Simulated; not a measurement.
# AlSrSi, r2SCAN: a self-consistent calculation at fixed positions

Program: an electronic-structure code (development build), plane waves with its own PAW datasets. The cell is a known structure type with other elements put in, then strained and with its atoms displaced. It was generated, and needn't be a real material.

## Input

Lengths are in Å, energies in eV and positions fractional. Keys for the starting density, mixing and convergence are left out.

```yaml
crystal:
  lattice:
    - [-0.000674, 3.457446, 3.463169]
    - [3.478499, -0.001607, 3.464101]
    - [3.483306, 3.463186, -0.006414]
  atoms:
    - { symbol: Al, position: [0.121294, 0.847897, 0.060173] }
    - { symbol: Sr, position: [0.505554, 0.55308, 0.475836] }
    - { symbol: Si, position: [0.262474, 0.308828, 0.148663] }
kpoints:
  mp_grid: { grid: [5, 5, 5], shift: [0.5, 0.0, 0.5] }
magnetization:
  spin_polarized: false
scf:
  occupations: { method: fermi_dirac, width: 0.0106 }
  lower_state_search: "off"
hamiltonian:
  pseudopotentials: { kind: paw }
  xc: r2scan
basis:
  ecutwfc: 500
```

## Result

- Free energy: -4733.1521 eV per cell, -1577.7174 eV per atom (its zero depends on the PAW datasets)
- Energy extrapolated to zero smearing: -4733.1516 eV per cell
- Valence electrons: 17
- k-points at the start of the run: 63
- Spin: not polarised

Electrons near each atom are the smooth valence density's integral over a sphere (radii in Å: Al 1.40, Sr 1.40, Si 1.40). The spheres may overlap, only waves up to 11 Å⁻¹ are summed, and the values aren't ionic charges.

| Atom | Electrons |
|---|---|
| Al 1 | 2.04 |
| Sr 2 | 8.17 |
| Si 3 | 3.34 |

Long-wave Fourier components of the smooth valence density, as the integral over the cell of the density times exp(-iG·r), in electrons:

| h k l | d, Å | Re | Im |
|---|---|---|---|
| 0 0 1 | 4.013 | -3.77 | -3.00 |
| 0 1 0 | 4.006 | -5.99 | 1.10 |
| 1 0 0 | 4.004 | -5.46 | -2.62 |
| 1 1 1 | 4.003 | -5.22 | 3.14 |
| 0 1 1 | 3.481 | 4.41 | -0.92 |
| 1 1 0 | 3.467 | 4.37 | -1.04 |
| 1 0 1 | 3.461 | 4.27 | -0.94 |
| 1 0 -1 | 2.458 | 3.82 | -0.99 |
| 1 1 2 | 2.456 | 3.80 | 0.04 |
| 1 2 1 | 2.455 | 3.39 | -1.97 |
| 1 -1 0 | 2.453 | 3.64 | 1.13 |
| 0 1 -1 | 2.452 | 3.17 | -1.86 |
| 2 1 1 | 2.447 | 3.85 | -0.90 |
| 0 1 2 | 2.099 | -2.79 | -0.01 |

This state isn't known to be the ground state.
